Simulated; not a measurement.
# Ca2O10S3Cs, PBE: a self-consistent calculation at fixed positions

Program: an electronic-structure code (development build), plane waves with its own PAW datasets. The cell is a crystal's, with a point defect. It was generated, and needn't be a real material.

## Input

Lengths are in Å, energies in eV and positions fractional. Keys for the starting density, mixing and convergence are left out.

```yaml
crystal:
  lattice:
    - [4.0371, -0.043571, 0.00859]
    - [-0.043571, 3.994643, 0.019238]
    - [0.033501, 0.075029, 15.689909]
  atoms:
    - { symbol: Ca, position: [0.513721, 0.518081, 0.143857] }
    - { symbol: Ca, position: [0.473877, 0.480583, 0.852808] }
    - { symbol: O, position: [0.991455, 0.997354, 0.403096] }
    - { symbol: O, position: [0.99715, 0.015129, 0.597864] }
    - { symbol: O, position: [0.009131, 0.488276, 0.259782] }
    - { symbol: O, position: [0.494647, 0.999558, 0.260338] }
    - { symbol: O, position: [0.007082, 0.515281, 0.737233] }
    - { symbol: O, position: [0.521786, 0.014049, 0.736922] }
    - { symbol: S, position: [0.983682, 0.503628, 0.993446] }
    - { symbol: O, position: [0.498634, 0.991415, 0.004915] }
    - { symbol: O, position: [0.001415, 0.97612, 0.120804] }
    - { symbol: O, position: [0.998128, 0.9667, 0.881694] }
    - { symbol: Cs, position: [0.525585, 0.511143, 0.499422] }
    - { symbol: S, position: [0.990157, 0.981925, 0.000898] }
    - { symbol: S, position: [0.998804, 0.979841, 0.283186] }
    - { symbol: O, position: [0.000571, 0.008854, 0.719398] }
kpoints:
  mp_grid: { grid: [5, 5, 2], shift: [0.5, 0.5, 0.5] }
magnetization:
  spin_polarized: false
scf:
  occupations: { method: fermi_dirac }
  lower_state_search: "off"
hamiltonian:
  pseudopotentials: { kind: paw }
  xc: pbe
total_charge: 1
basis:
  ecutwfc: 420
```

## Result

- Free energy: -17668.6853 eV per cell, -1104.2928 eV per atom (its zero depends on the PAW datasets)
- Energy extrapolated to zero smearing: -17668.4202 eV per cell
- Valence electrons: 106
- k-points at the start of the run: 25
- Spin: not polarised

Electrons near each atom are the smooth valence density's integral over a sphere (radii in Å: Ca 1.40, O 0.95, S 1.32, Cs 1.40). The spheres may overlap, only waves up to 11 Å⁻¹ are summed, and the values aren't ionic charges.

| Atom | Electrons |
|---|---|
| Ca 1 | 8.25 |
| Ca 2 | 8.25 |
| O 3 | 5.37 |
| O 4 | 5.15 |
| O 5 | 5.44 |
| O 6 | 5.43 |
| O 7 | 5.19 |
| O 8 | 5.19 |
| S 9 | 5.83 |
| O 10 | 5.50 |
| O 11 | 5.50 |
| O 12 | 5.47 |
| Cs 13 | 6.65 |
| S 14 | 6.16 |
| S 15 | 5.11 |
| O 16 | 5.06 |

Long-wave Fourier components of the smooth valence density, as its integral over the cell times exp(-iG·r), in electrons:

| h k l | d, Å | Re | Im |
|---|---|---|---|
| 0 0 1 | 15.689 | 15.6 | 0.23 |
| 0 0 2 | 7.845 | -8.93 | -0.53 |
| 0 0 3 | 5.230 | -0.07 | -1.23 |
| 1 0 0 | 4.036 | 12.2 | 1.16 |
| 0 1 0 | 3.994 | 14.6 | 2.31 |
| 0 0 4 | 3.922 | 11.8 | 1.54 |
| 1 0 1 | 3.913 | -3.48 | 0.92 |
| 1 0 -1 | 3.905 | -4.48 | -2.48 |
| 0 1 1 | 3.879 | 0.37 | 2.96 |
| 0 1 -1 | 3.861 | -2.93 | 1.10 |
| 1 0 2 | 3.596 | -0.99 | 1.58 |
| 1 0 -2 | 3.583 | -3.69 | 1.26 |
| 0 1 2 | 3.573 | 1.28 | 0.15 |
| 0 1 -2 | 3.545 | 0.32 | 2.30 |

This state isn't known to be the ground state.
